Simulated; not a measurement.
# AgTl, r2SCAN: a self-consistent calculation at fixed positions

Program: an electronic-structure code (development build), plane waves with its own PAW datasets. The cell is a known structure type with other elements put in, then strained and with its atoms displaced. It was generated, and needn't be a real material.

## Input

Lengths are in Å, energies in eV and positions fractional. Keys for the starting density, mixing and convergence are left out.

```yaml
crystal:
  lattice:
    - [3.68227, 0.111179, -0.064773]
    - [0.111179, 3.817638, -0.030757]
    - [-0.064773, -0.030757, 3.905297]
  atoms:
    - { symbol: Ag, position: [0.989911, 0.006991, 0.993247] }
    - { symbol: Tl, position: [0.510803, 0.539796, 0.512638] }
kpoints:
  mp_grid: { grid: [5, 5, 5], shift: [0.0, 0.0, 0.5] }
magnetization:
  spin_polarized: false
scf:
  occupations: { method: fermi_dirac }
  lower_state_search: "off"
hamiltonian:
  pseudopotentials: { kind: paw }
  xc: r2scan
basis:
  ecutwfc: 500
```

## Result

- Free energy: -19062.0443 eV per cell, -9531.0221 eV per atom (its zero depends on the PAW datasets)
- Energy extrapolated to zero smearing: -19062.0323 eV per cell
- Valence electrons: 32
- k-points at the start of the run: 63
- Spin: not polarised

Electrons near each atom are the smooth valence density's integral over a sphere (radii in Å: Ag 1.40, Tl 1.40). The spheres may overlap, only waves up to 11 Å⁻¹ are summed, and the values aren't ionic charges.

| Atom | Electrons |
|---|---|
| Ag 1 | 17.89 |
| Tl 2 | 11.21 |

Long-wave Fourier components of the smooth valence density, as its integral over the cell times exp(-iG·r), in electrons:

| h k l | d, Å | Re | Im |
|---|---|---|---|
| 0 0 1 | 3.903 | 6.04 | 1.32 |
| 0 1 0 | 3.812 | 6.29 | 1.48 |
| 1 0 0 | 3.676 | 6.00 | 1.48 |
| 0 1 -1 | 2.747 | 17.9 | -2.08 |
| 1 1 0 | 2.728 | 17.6 | -1.69 |
| 1 0 -1 | 2.722 | 17.9 | 0.32 |
| 0 1 1 | 2.708 | 17.5 | -1.99 |
| 1 0 1 | 2.632 | 17.2 | 0.34 |
| 1 -1 0 | 2.572 | 16.7 | 2.23 |
| 1 1 -1 | 2.274 | 5.17 | 0.91 |
| 1 1 1 | 2.200 | 5.27 | 2.35 |
| 1 -1 -1 | 2.161 | 5.01 | -0.54 |
| 1 -1 1 | 2.134 | 4.76 | 0.92 |
| 0 0 2 | 1.952 | 11.7 | 0.11 |

This state isn't known to be the ground state.
